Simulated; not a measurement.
# P2Zn2K2, r2SCAN: a self-consistent calculation at fixed positions

Program: an electronic-structure code (development build), plane waves with its own PAW datasets. The cell is strained, with displaced atoms. It was generated, and needn't be a real material.

## Input

Lengths are in Å, energies in eV and positions fractional. Keys for the starting density, mixing and convergence are left out.

```yaml
crystal:
  lattice:
    - [1.993659, 3.461713, -0.001764]
    - [-1.987924, 3.458402, 0.000688]
    - [-0.006078, -0.00154, 9.880995]
  atoms:
    - { symbol: P, position: [0.374715, 0.352362, 0.272425] }
    - { symbol: P, position: [0.58001, 0.688733, 0.721271] }
    - { symbol: Zn, position: [0.311021, 0.297437, 0.756692] }
    - { symbol: Zn, position: [0.619744, 0.686384, 0.249232] }
    - { symbol: K, position: [0.025017, 0.976595, 0.0052] }
    - { symbol: K, position: [0.96825, 0.03839, 0.503134] }
kpoints:
  mp_grid: { grid: [5, 5, 2], shift: [0.5, 0.0, 0.0] }
magnetization:
  spin_polarized: false
scf:
  occupations: { method: fermi_dirac }
  lower_state_search: "off"
hamiltonian:
  pseudopotentials: { kind: paw }
  xc: r2scan
basis:
  ecutwfc: 500
```

## Result

- Free energy: -11256.9038 eV per cell, -1876.1506 eV per atom (its zero depends on the PAW datasets)
- Energy extrapolated to zero smearing: -11256.9035 eV per cell
- Valence electrons: 52
- k-points at the start of the run: 26
- Spin: not polarised

Electrons near each atom are the smooth valence density's integral over a sphere (radii in Å: P 1.39, Zn 1.40, K 1.40). The spheres may overlap, only waves up to 11 Å⁻¹ are summed, and the values aren't ionic charges.

| Atom | Electrons |
|---|---|
| P 1 | 4.81 |
| P 2 | 4.72 |
| Zn 3 | 11.55 |
| Zn 4 | 11.64 |
| K 5 | 7.84 |
| K 6 | 7.91 |

Long-wave Fourier components of the smooth valence density, as the integral over the cell of the density times exp(-iG·r), in electrons:

| h k l | d, Å | Re | Im |
|---|---|---|---|
| 0 0 1 | 9.881 | -0.99 | -0.14 |
| 0 0 2 | 4.941 | -13.7 | -0.23 |
| 1 1 0 | 3.460 | 0.64 | -3.07 |
| 1 0 0 | 3.454 | -2.64 | -2.51 |
| 0 1 0 | 3.449 | 2.58 | -0.52 |
| 0 0 3 | 3.294 | 0.61 | -0.03 |
| 1 1 -1 | 3.266 | 9.21 | 4.28 |
| 1 1 1 | 3.265 | -9.64 | -3.38 |
| 1 0 -1 | 3.261 | -11.1 | -4.92 |
| 1 0 1 | 3.259 | 11.9 | 0.50 |
| 0 1 1 | 3.257 | 13.0 | 2.95 |
| 0 1 -1 | 3.255 | -12.5 | 0.36 |
| 1 1 -2 | 2.834 | 20.6 | 3.23 |
| 1 1 2 | 2.834 | 17.6 | 1.25 |

This state isn't known to be the ground state.
